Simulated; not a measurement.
# Ta2O9CaBa3, r2SCAN: a self-consistent calculation at fixed positions

Program: an electronic-structure code (development build), plane waves with its own PAW datasets. The cell is a known structure type with other elements put in, at an estimated volume. It was generated, and needn't be a real material.

## Input

Lengths are in Å, energies in eV and positions fractional. Keys for the starting density, mixing and convergence are left out.

```yaml
crystal:
  lattice:
    - [2.956007, 5.119954, 0.0]
    - [-2.956007, 5.119954, 0.0]
    - [0.0, 0.0, 7.422311]
  atoms:
    - { symbol: Ta, position: [0.3333, 0.3334, 0.1667] }
    - { symbol: Ta, position: [0.6667, 0.6666, 0.8333] }
    - { symbol: O, position: [0.1667, 0.6666, 0.3333] }
    - { symbol: O, position: [0.1667, 0.1667, 0.3333] }
    - { symbol: O, position: [0.6666, 0.1667, 0.3333] }
    - { symbol: O, position: [0.8333, 0.3334, 0.6667] }
    - { symbol: O, position: [0.3334, 0.8333, 0.6667] }
    - { symbol: O, position: [0.8333, 0.8333, 0.6667] }
    - { symbol: Ca, position: [0.0, 0.0, 0.5] }
    - { symbol: Ba, position: [0.0, 0.0, 0.0] }
    - { symbol: O, position: [0.5, 0.5, 0.0] }
    - { symbol: O, position: [0.0, 0.5, 0.0] }
    - { symbol: O, position: [0.5, 0.0, 0.0] }
    - { symbol: Ba, position: [0.3333, 0.3334, 0.6667] }
    - { symbol: Ba, position: [0.6667, 0.6666, 0.3333] }
kpoints:
  mp_grid: { grid: [4, 4, 3], shift: [0.0, 0.0, 0.0] }
magnetization:
  spin_polarized: false
scf:
  occupations: { method: fermi_dirac, width: 0.0758 }
  lower_state_search: "off"
hamiltonian:
  pseudopotentials: { kind: paw }
  xc: r2scan
basis:
  ecutwfc: 500
```

## Result

- Free energy: -44744.2669 eV per cell, -2982.9511 eV per atom (its zero depends on the PAW datasets)
- Energy extrapolated to zero smearing: -44744.2669 eV per cell
- Valence electrons: 120
- k-points at the start of the run: 17
- Spin: not polarised

Electrons near each atom are the smooth valence density's integral over a sphere (radii in Å: Ta 1.40, O 0.95, Ca 1.40, Ba 1.40). The spheres may overlap, only waves up to 11 Å⁻¹ are summed, and the values aren't ionic charges.

| Atom | Electrons |
|---|---|
| Ta 1 | 11.18 |
| Ta 2 | 11.18 |
| O 3 | 5.69 |
| O 4 | 5.69 |
| O 5 | 5.69 |
| O 6 | 5.69 |
| O 7 | 5.69 |
| O 8 | 5.69 |
| Ca 9 | 9.33 |
| Ba 10 | 7.35 |
| O 11 | 5.74 |
| O 12 | 5.74 |
| O 13 | 5.74 |
| Ba 14 | 7.34 |
| Ba 15 | 7.34 |

Long-wave Fourier components of the smooth valence density, as its integral over the cell times exp(-iG·r), in electrons:

| h k l | d, Å | Re | Im |
|---|---|---|---|
| 0 0 1 | 7.422 | 2.11 | 0.00 |
| 0 1 0 | 5.120 | -1.73 | 0.00 |
| 1 0 0 | 5.120 | -1.71 | 0.00 |
| 1 1 0 | 5.120 | -1.71 | 0.00 |
| 0 1 1 | 4.215 | -23.9 | 0.00 |
| 0 1 -1 | 4.215 | 1.49 | 0.00 |
| 1 0 1 | 4.215 | -23.9 | 0.00 |
| 1 0 -1 | 4.215 | 1.50 | 0.00 |
| 1 1 1 | 4.215 | 1.50 | 0.00 |
| 1 1 -1 | 4.215 | -23.9 | 0.00 |
| 0 0 2 | 3.711 | -1.48 | 0.00 |
| 0 1 2 | 3.005 | -0.53 | 0.00 |
| 0 1 -2 | 3.005 | 15.1 | 0.00 |
| 1 0 2 | 3.005 | -0.54 | 0.00 |

This state isn't known to be the ground state.
